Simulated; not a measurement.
# Pd3Cd, a composed functional: a self-consistent calculation at fixed positions

Program: an electronic-structure code (development build), plane waves with its own PAW datasets. The cell is a known structure type with other elements put in, at an estimated volume. It was generated, and needn't be a real material.

## Input

Lengths are in Å, energies in eV and positions fractional. Keys for the starting density, mixing and convergence are left out.

```yaml
crystal:
  lattice:
    - [3.905496, 0.0, 0.0]
    - [0.0, 3.905496, 0.0]
    - [0.0, 0.0, 3.926396]
  atoms:
    - { symbol: Pd, position: [0.0, 0.5, 0.5] }
    - { symbol: Pd, position: [0.5, 0.0, 0.5] }
    - { symbol: Cd, position: [0.0, 0.0, 0.0] }
    - { symbol: Pd, position: [0.5, 0.5, 0.0] }
kpoints:
  mp_grid: { grid: [5, 5, 5], shift: [0.5, 0.5, 0.0] }
magnetization:
  spin_polarized: false
scf:
  occupations: { method: fermi_dirac }
  lower_state_search: "off"
hamiltonian:
  pseudopotentials: { kind: paw }
  xc: { exchange: r2scan, correlation: pbesol }
basis:
  ecutwfc: 500
```

## Result

- Free energy: -29260.2585 eV per cell, -7315.0646 eV per atom (its zero depends on the PAW datasets)
- Energy extrapolated to zero smearing: -29260.2061 eV per cell
- Valence electrons: 74
- k-points at the start of the run: 18
- Spin: not polarised

Electrons near each atom are the smooth valence density's integral over a sphere (radii in Å: Pd 1.40, Cd 1.40). The spheres may overlap, only waves up to 11 Å⁻¹ are summed, and the values aren't ionic charges.

| Atom | Electrons |
|---|---|
| Pd 1 | 17.46 |
| Pd 2 | 17.46 |
| Cd 3 | 19.03 |
| Pd 4 | 17.46 |

Long-wave Fourier components of the smooth valence density, as its integral over the cell times exp(-iG·r), in electrons:

| h k l | d, Å | Re | Im |
|---|---|---|---|
| 0 0 1 | 3.926 | 1.74 | 0.00 |
| 0 1 0 | 3.905 | 1.74 | 0.00 |
| 1 0 0 | 3.905 | 1.74 | 0.00 |
| 0 1 1 | 2.769 | 1.77 | 0.00 |
| 0 1 -1 | 2.769 | 1.77 | 0.00 |
| 1 0 1 | 2.769 | 1.77 | 0.00 |
| 1 0 -1 | 2.769 | 1.77 | 0.00 |
| 1 1 0 | 2.762 | 1.78 | 0.00 |
| 1 -1 0 | 2.762 | 1.78 | 0.00 |
| 1 1 1 | 2.259 | 37.0 | 0.00 |
| 1 1 -1 | 2.259 | 37.0 | 0.00 |
| 1 -1 1 | 2.259 | 37.0 | 0.00 |
| 1 -1 -1 | 2.259 | 37.0 | 0.00 |
| 0 0 2 | 1.963 | 30.7 | 0.00 |

This state isn't known to be the ground state.
